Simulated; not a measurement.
# C8Ca4, r2SCAN: a self-consistent calculation at fixed positions

Program: an electronic-structure code (development build), plane waves with its own PAW datasets. The cell is strained, with displaced atoms. It was generated, and needn't be a real material.

## Input

Lengths are in Å, energies in eV and positions fractional. Keys for the starting density, mixing and convergence are left out.

```yaml
crystal:
  lattice:
    - [4.19075692, 5.85512699, 0.03357676]
    - [4.16671162, -5.85261041, 0.03651507]
    - [0.13794393, 0.23184691, -3.89380768]
  atoms:
    - { symbol: C, position: [0.31237635, 0.06181736, 0.81223435] }
    - { symbol: C, position: [0.68733686, 0.93825237, 0.1816626] }
    - { symbol: Ca, position: [0.51277751, 0.23218633, 0.28297894] }
    - { symbol: Ca, position: [0.48226374, 0.76510327, 0.71377057] }
    - { symbol: Ca, position: [0.97994302, 0.76434527, 0.21806211] }
    - { symbol: Ca, position: [0.01395046, 0.23293716, 0.78343555] }
    - { symbol: C, position: [0.18867958, 0.94002432, 0.68782199] }
    - { symbol: C, position: [0.80852225, 0.05989828, 0.32024481] }
    - { symbol: C, position: [0.7503262, 0.42956354, 0.67521097] }
    - { symbol: C, position: [0.25088827, 0.57156626, 0.31876677] }
    - { symbol: C, position: [0.74923872, 0.56770998, 0.8073339] }
    - { symbol: C, position: [0.24992128, 0.43288037, 0.19474259] }
kpoints:
  mp_grid: { grid: [3, 3, 5], shift: [0.0, 0.5, 0.5] }
magnetization:
  spin_polarized: false
scf:
  occupations: { method: fermi_dirac }
  lower_state_search: "off"
hamiltonian:
  pseudopotentials: { kind: paw }
  xc: r2scan
basis:
  ecutwfc: 500
```

## Result

- Free energy: -9296.8787 eV per cell, -774.7399 eV per atom (its zero depends on the PAW datasets)
- Energy extrapolated to zero smearing: -9296.8787 eV per cell
- Valence electrons: 72
- k-points at the start of the run: 23
- Spin: not polarised

Electrons near each atom are the smooth valence density's integral over a sphere (radii in Å: C 1.06, Ca 1.40). The spheres may overlap, only waves up to 11 Å⁻¹ are summed, and the values aren't ionic charges.

| Atom | Electrons |
|---|---|
| C 1 | 4.58 |
| C 2 | 4.53 |
| Ca 3 | 8.45 |
| Ca 4 | 8.45 |
| Ca 5 | 8.43 |
| Ca 6 | 8.43 |
| C 7 | 4.57 |
| C 8 | 4.53 |
| C 9 | 4.65 |
| C 10 | 4.70 |
| C 11 | 4.65 |
| C 12 | 4.69 |

Long-wave Fourier components of the smooth valence density, as its integral over the cell times exp(-iG·r), in electrons:

| h k l | d, Å | Re | Im |
|---|---|---|---|
| 1 0 0 | 6.799 | -0.17 | 0.08 |
| 0 1 0 | 6.794 | 3.71 | 0.07 |
| 1 -1 0 | 5.843 | -0.05 | 0.03 |
| 1 1 0 | 4.177 | -0.20 | 0.01 |
| 0 0 1 | 3.895 | -0.74 | 0.01 |
| 2 -1 0 | 3.532 | 7.47 | 0.12 |
| 1 -2 0 | 3.530 | 0.20 | -0.08 |
| 1 0 1 | 3.465 | 4.83 | 0.11 |
| 2 0 0 | 3.400 | 5.30 | 0.78 |
| 0 1 -1 | 3.398 | 0.27 | -0.20 |
| 0 2 0 | 3.397 | -9.71 | -0.45 |
| 0 1 1 | 3.360 | 0.46 | 0.12 |
| 1 -1 1 | 3.334 | -1.26 | -0.15 |
| 1 0 -1 | 3.300 | 1.68 | -0.11 |

This state isn't known to be the ground state.
